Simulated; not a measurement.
# C3Mo2Ho2, r2SCAN: a self-consistent calculation at fixed positions

Program: an electronic-structure code (development build), plane waves with its own PAW datasets. The cell is strained, with displaced atoms. It was generated, and needn't be a real material.

## Input

Lengths are in Å, energies in eV and positions fractional. Keys for the starting density, mixing and convergence are left out.

```yaml
crystal:
  lattice:
    - [-0.023892, 3.257803, -0.000286]
    - [5.782107, -1.670694, -0.043669]
    - [2.110466, -0.014545, -5.326819]
  atoms:
    - { symbol: C, position: [0.742441, 0.479472, 0.724875], spin: 0.0 }
    - { symbol: C, position: [0.238434, 0.502048, 0.278682], spin: 0.0 }
    - { symbol: C, position: [0.965103, 0.982626, 0.012285], spin: 0.0 }
    - { symbol: Mo, position: [0.138622, 0.321636, 0.674397], spin: 2.0 }
    - { symbol: Mo, position: [0.826305, 0.679645, 0.347307], spin: 2.0 }
    - { symbol: Ho, position: [0.367548, 0.785052, 0.834843], spin: 4.0 }
    - { symbol: Ho, position: [0.626184, 0.2353, 0.156722], spin: 4.0 }
kpoints:
  mp_grid: { grid: [6, 4, 4], shift: [0.5, 0.0, 0.0] }
magnetization:
  spin_polarized: true
scf:
  occupations: { method: fermi_dirac }
hamiltonian:
  pseudopotentials: { kind: paw }
  xc: r2scan
basis:
  ecutwfc: 500
```

## Result

- Free energy: -33356.4491 eV per cell, -4765.2070 eV per atom (its zero depends on the PAW datasets)
- Energy extrapolated to zero smearing: -33356.4104 eV per cell
- Valence electrons: 82
- k-points at the start of the run: 48
- Spin: collinear
- Total spin moment of the cell: about 8.0 μB

Electrons near each atom are the smooth valence density's integral over a sphere (radii in Å: C 1.06, Mo 1.40, Ho 1.40). The spheres may overlap, only waves up to 11 Å⁻¹ are summed, and the values aren't ionic charges. The spin moments are the program's own, from other spheres that don't overlap.

| Atom | Electrons | Spin moment, μB |
|---|---|---|
| C 1 | 4.28 | -0.01 |
| C 2 | 4.06 | -0.01 |
| C 3 | 3.90 | -0.02 |
| Mo 4 | 13.39 | -0.02 |
| Mo 5 | 13.28 | -0.02 |
| Ho 6 | 18.99 | 3.95 |
| Ho 7 | 19.02 | 3.95 |

Long-wave Fourier components of the smooth valence density, as the integral over the cell of the density times exp(-iG·r), in electrons:

| h k l | d, Å | Re | Im |
|---|---|---|---|
| 0 1 0 | 5.348 | -7.71 | -0.35 |
| 0 0 1 | 5.311 | 9.47 | 1.03 |
| 0 1 1 | 4.768 | 0.58 | -0.41 |
| 0 1 -1 | 3.213 | 19.8 | -2.40 |
| 1 -1 0 | 3.128 | -12.4 | -0.66 |
| 1 0 0 | 3.104 | -7.49 | 1.18 |
| 0 2 1 | 2.858 | -24.0 | 2.62 |
| 0 1 2 | 2.841 | -26.7 | 1.54 |
| 1 -1 -1 | 2.834 | 5.61 | 1.67 |
| 1 0 1 | 2.818 | 10.2 | 0.65 |
| 0 2 0 | 2.674 | -25.4 | 4.03 |
| 0 0 2 | 2.655 | -18.6 | 0.01 |
| 1 -1 1 | 2.575 | -28.7 | -2.99 |
| 1 0 -1 | 2.561 | -30.1 | -1.29 |

This state isn't known to be the ground state. An open f shell has many self-consistent states, and a run often ends in a higher one.
